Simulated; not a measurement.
# Cu2PZnSe4, r2SCAN: a self-consistent calculation at fixed positions

Program: an electronic-structure code (development build), plane waves with its own PAW datasets. The cell is a known structure type with other elements put in, at an estimated volume. It was generated, and needn't be a real material.

## Input

Lengths are in Å, energies in eV and positions fractional. Keys for the starting density, mixing and convergence are left out.

```yaml
crystal:
  lattice:
    - [0.0, 5.563892, 0.0]
    - [5.563892, 0.0, 0.0]
    - [2.781946, 2.781946, -5.477028]
  atoms:
    - { symbol: Cu, position: [0.25, 0.75, 0.5] }
    - { symbol: Cu, position: [0.75, 0.25, 0.5] }
    - { symbol: P, position: [0.5, 0.5, 0.0] }
    - { symbol: Zn, position: [0.0, 0.0, 0.0] }
    - { symbol: Se, position: [0.3794, 0.3794, 0.7526] }
    - { symbol: Se, position: [0.6206, 0.132, 0.2474] }
    - { symbol: Se, position: [0.868, 0.868, 0.7526] }
    - { symbol: Se, position: [0.132, 0.6206, 0.2474] }
kpoints:
  mp_grid: { grid: [4, 4, 4], shift: [0.0, 0.0, 0.0] }
magnetization:
  spin_polarized: false
scf:
  occupations: { method: fermi_dirac }
  lower_state_search: "off"
hamiltonian:
  pseudopotentials: { kind: paw }
  xc: r2scan
basis:
  ecutwfc: 500
```

## Result

- Free energy: -39261.6348 eV per cell, -4907.7044 eV per atom (its zero depends on the PAW datasets)
- Energy extrapolated to zero smearing: -39261.5958 eV per cell
- Valence electrons: 119
- k-points at the start of the run: 13
- Spin: not polarised

Electrons near each atom are the smooth valence density's integral over a sphere (radii in Å: Cu 1.40, P 1.39, Zn 1.40, Se 1.40). The spheres may overlap, only waves up to 11 Å⁻¹ are summed, and the values aren't ionic charges.

| Atom | Electrons |
|---|---|
| Cu 1 | 18.63 |
| Cu 2 | 18.63 |
| P 3 | 4.52 |
| Zn 4 | 11.36 |
| Se 5 | 15.18 |
| Se 6 | 15.18 |
| Se 7 | 15.18 |
| Se 8 | 15.18 |

Long-wave Fourier components of the smooth valence density, as its integral over the cell times exp(-iG·r), in electrons:

| h k l | d, Å | Re | Im |
|---|---|---|---|
| 0 0 1 | 5.477 | -19.8 | 0.00 |
| 0 1 0 | 4.961 | 5.60 | 0.00 |
| 0 1 1 | 4.961 | 5.60 | 0.00 |
| 1 0 0 | 4.961 | 5.60 | 0.00 |
| 1 0 1 | 4.961 | 5.60 | 0.00 |
| 1 1 1 | 3.934 | -20.2 | 0.00 |
| 1 -1 0 | 3.934 | -20.2 | 0.00 |
| 1 1 0 | 3.195 | 40.5 | 45.2 |
| 1 1 2 | 3.195 | 40.5 | -45.2 |
| 1 -1 1 | 3.195 | 40.5 | 45.2 |
| 1 -1 -1 | 3.195 | 40.5 | -45.2 |
| 0 1 2 | 3.053 | 7.94 | 0.00 |
| 0 1 -1 | 3.053 | 7.94 | 0.00 |
| 1 0 2 | 3.053 | 7.94 | 0.00 |

This state isn't known to be the ground state.
